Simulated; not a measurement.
# Y2La2Se6, r2SCAN: a self-consistent calculation at fixed positions

Program: an electronic-structure code (development build), plane waves with its own PAW datasets. The cell is a known structure type with other elements put in, then strained and with its atoms displaced. It was generated, and needn't be a real material.

## Input

Lengths are in Å, energies in eV and positions fractional. Keys for the starting density, mixing and convergence are left out.

```yaml
crystal:
  lattice:
    - [4.052344, -0.006547, 0.011887]
    - [2.036802, -6.630383, 0.016804]
    - [-0.029204, 0.016435, -10.154254]
  atoms:
    - { symbol: "Y", position: [0.937061, 0.021111, 0.020127] }
    - { symbol: "Y", position: [0.995595, 0.971715, 0.532852] }
    - { symbol: La, position: [0.773006, 0.510449, 0.747275] }
    - { symbol: La, position: [0.333514, 0.488216, 0.231482] }
    - { symbol: Se, position: [0.126837, 0.84133, 0.756354] }
    - { symbol: Se, position: [0.018166, 0.198208, 0.23459] }
    - { symbol: Se, position: [0.273594, 0.284058, 0.913399] }
    - { symbol: Se, position: [0.631872, 0.676983, 0.407621] }
    - { symbol: Se, position: [0.62407, 0.70767, 0.049824] }
    - { symbol: Se, position: [0.376793, 0.310046, 0.548831] }
kpoints:
  mp_grid: { grid: [5, 3, 2], shift: [0.0, 0.5, 0.0] }
magnetization:
  spin_polarized: false
scf:
  occupations: { method: fermi_dirac }
  lower_state_search: "off"
hamiltonian:
  pseudopotentials: { kind: paw }
  xc: r2scan
basis:
  ecutwfc: 500
```

## Result

- Free energy: -53137.6247 eV per cell, -5313.7625 eV per atom (its zero depends on the PAW datasets)
- Energy extrapolated to zero smearing: -53137.6240 eV per cell
- Valence electrons: 140
- k-points at the start of the run: 16
- Spin: not polarised

Electrons near each atom are the smooth valence density's integral over a sphere (radii in Å: Y 1.40, La 1.40, Se 1.40). The spheres may overlap, only waves up to 11 Å⁻¹ are summed, and the values aren't ionic charges.

| Atom | Electrons |
|---|---|
| Y 1 | 8.85 |
| Y 2 | 8.81 |
| La 3 | 8.16 |
| La 4 | 8.27 |
| Se 5 | 15.32 |
| Se 6 | 15.31 |
| Se 7 | 15.21 |
| Se 8 | 15.15 |
| Se 9 | 15.17 |
| Se 10 | 15.08 |

Long-wave Fourier components of the smooth valence density, as its integral over the cell times exp(-iG·r), in electrons:

| h k l | d, Å | Re | Im |
|---|---|---|---|
| 0 0 1 | 10.154 | 3.48 | 0.31 |
| 0 1 0 | 6.627 | -5.51 | -1.95 |
| 0 1 -1 | 5.558 | 8.72 | -5.59 |
| 0 1 1 | 5.542 | -0.15 | 4.96 |
| 0 0 2 | 5.077 | 7.72 | 0.20 |
| 0 1 -2 | 4.037 | 5.34 | 6.56 |
| 0 1 2 | 4.024 | 1.04 | -5.50 |
| 1 1 0 | 3.879 | 1.67 | -13.9 |
| 1 0 0 | 3.872 | 3.60 | -10.2 |
| 1 1 -1 | 3.631 | 13.6 | -11.2 |
| 1 0 -1 | 3.623 | -8.15 | -4.47 |
| 1 1 1 | 3.615 | -26.2 | -4.30 |
| 1 0 1 | 3.612 | 20.8 | 3.58 |
| 0 0 3 | 3.385 | -4.31 | 0.62 |

This state isn't known to be the ground state.
